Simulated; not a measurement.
# Se4Rb8O12, r2SCAN: a self-consistent calculation at fixed positions

Program: an electronic-structure code (development build), plane waves with its own PAW datasets. The cell is a slab in vacuum. It was generated, and needn't be a real material.

## Input

Lengths are in Å, energies in eV and positions fractional. Keys for the starting density, mixing and convergence are left out.

```yaml
crystal:
  lattice:
    - [6.272351, 0.0, 0.0]
    - [-3.118355, 5.433389, 0.0]
    - [0.0, 0.0, 30.72599945]
  atoms:
    - { symbol: Se, position: [0.351927, 0.689425, 0.48609397] }
    - { symbol: Se, position: [0.302946, 0.67276, 0.72336132] }
    - { symbol: Se, position: [0.665077, 0.321178, 0.42024797] }
    - { symbol: Se, position: [0.620174, 0.299778, 0.65571185] }
    - { symbol: Rb, position: [0.645773, 0.302088, 0.30762188] }
    - { symbol: Rb, position: [0.676218, 0.329215, 0.53337224] }
    - { symbol: Rb, position: [0.362245, 0.661985, 0.35233381] }
    - { symbol: Rb, position: [0.337124, 0.666715, 0.59741114] }
    - { symbol: O, position: [0.756575, 0.543568, 0.46242981] }
    - { symbol: O, position: [0.74584, 0.537098, 0.69823017] }
    - { symbol: O, position: [0.252247, 0.493412, 0.4389629] }
    - { symbol: O, position: [0.200756, 0.433792, 0.67909029] }
    - { symbol: Rb, position: [0.993423, 0.000547, 0.45205784] }
    - { symbol: Rb, position: [0.96453, 0.981164, 0.68752172] }
    - { symbol: Rb, position: [0.004704, 0.001116, 0.33096769] }
    - { symbol: Rb, position: [0.021506, 0.033717, 0.57368535] }
    - { symbol: O, position: [0.155412, 0.795229, 0.27663868] }
    - { symbol: O, position: [0.163559, 0.825044, 0.51875808] }
    - { symbol: O, position: [0.370385, 0.156962, 0.38584274] }
    - { symbol: O, position: [0.356899, 0.233193, 0.62076782] }
    - { symbol: O, position: [0.85572, 0.20952, 0.38023797] }
    - { symbol: O, position: [0.774975, 0.176744, 0.62440813] }
    - { symbol: O, position: [0.63359, 0.799759, 0.28098384] }
    - { symbol: O, position: [0.587756, 0.802183, 0.51600683] }
kpoints:
  mp_grid: { grid: [4, 4, 1], shift: [0.5, 0.0, 0.0] }
magnetization:
  spin_polarized: false
scf:
  occupations: { method: fermi_dirac }
  lower_state_search: "off"
hamiltonian:
  pseudopotentials: { kind: paw }
  xc: r2scan
efield:
  axis: 3
  dipole_correction: true
  amplitude: -0.161
basis:
  ecutwfc: 500
```

## Result

- Free energy: -54941.5132 eV per cell, -2289.2297 eV per atom (its zero depends on the PAW datasets)
- Energy extrapolated to zero smearing: -54941.1238 eV per cell
- Valence electrons: 208
- k-points at the start of the run: 8
- Spin: not polarised

Electrons near each atom are the smooth valence density's integral over a sphere (radii in Å: Se 1.40, Rb 1.40, O 0.95). The spheres may overlap, only waves up to 11 Å⁻¹ are summed, and the values aren't ionic charges.

| Atom | Electrons |
|---|---|
| Se 1 | 16.41 |
| Se 2 | 14.90 |
| Se 3 | 15.42 |
| Se 4 | 15.79 |
| Rb 5 | 7.47 |
| Rb 6 | 7.49 |
| Rb 7 | 7.48 |
| Rb 8 | 7.48 |
| O 9 | 5.65 |
| O 10 | 5.54 |
| O 11 | 5.57 |
| O 12 | 5.52 |
| Rb 13 | 7.53 |
| Rb 14 | 7.55 |
| Rb 15 | 7.56 |
| Rb 16 | 7.57 |
| O 17 | 5.27 |
| O 18 | 5.55 |
| O 19 | 5.55 |
| O 20 | 5.65 |
| O 21 | 5.50 |
| O 22 | 5.65 |
| O 23 | 5.31 |
| O 24 | 5.87 |

Long-wave Fourier components of the smooth valence density, as the integral over the cell of the density times exp(-iG·r), in electrons:

| h k l | d, Å | Re | Im |
|---|---|---|---|
| 0 0 1 | 30.726 | -137 | 10.5 |
| 0 0 2 | 15.363 | 9.73 | -2.01 |
| 0 0 3 | 10.242 | 39.8 | -17.9 |
| 0 0 4 | 7.681 | -0.01 | 27.3 |
| 0 0 5 | 6.145 | -34.5 | -19.1 |
| 1 0 0 | 5.440 | -21.7 | -2.59 |
| 0 1 0 | 5.433 | -13.2 | -1.17 |
| 1 -1 0 | 5.425 | -17.9 | 0.49 |
| 1 0 1 | 5.357 | 25.4 | -3.71 |
| 1 0 -1 | 5.357 | 5.99 | 1.62 |
| 0 1 1 | 5.350 | 9.35 | -6.65 |
| 0 1 -1 | 5.350 | 6.43 | 19.8 |
| 1 -1 1 | 5.342 | 4.82 | -1.79 |
| 1 -1 -1 | 5.342 | 16.9 | 4.40 |

This state isn't known to be the ground state.
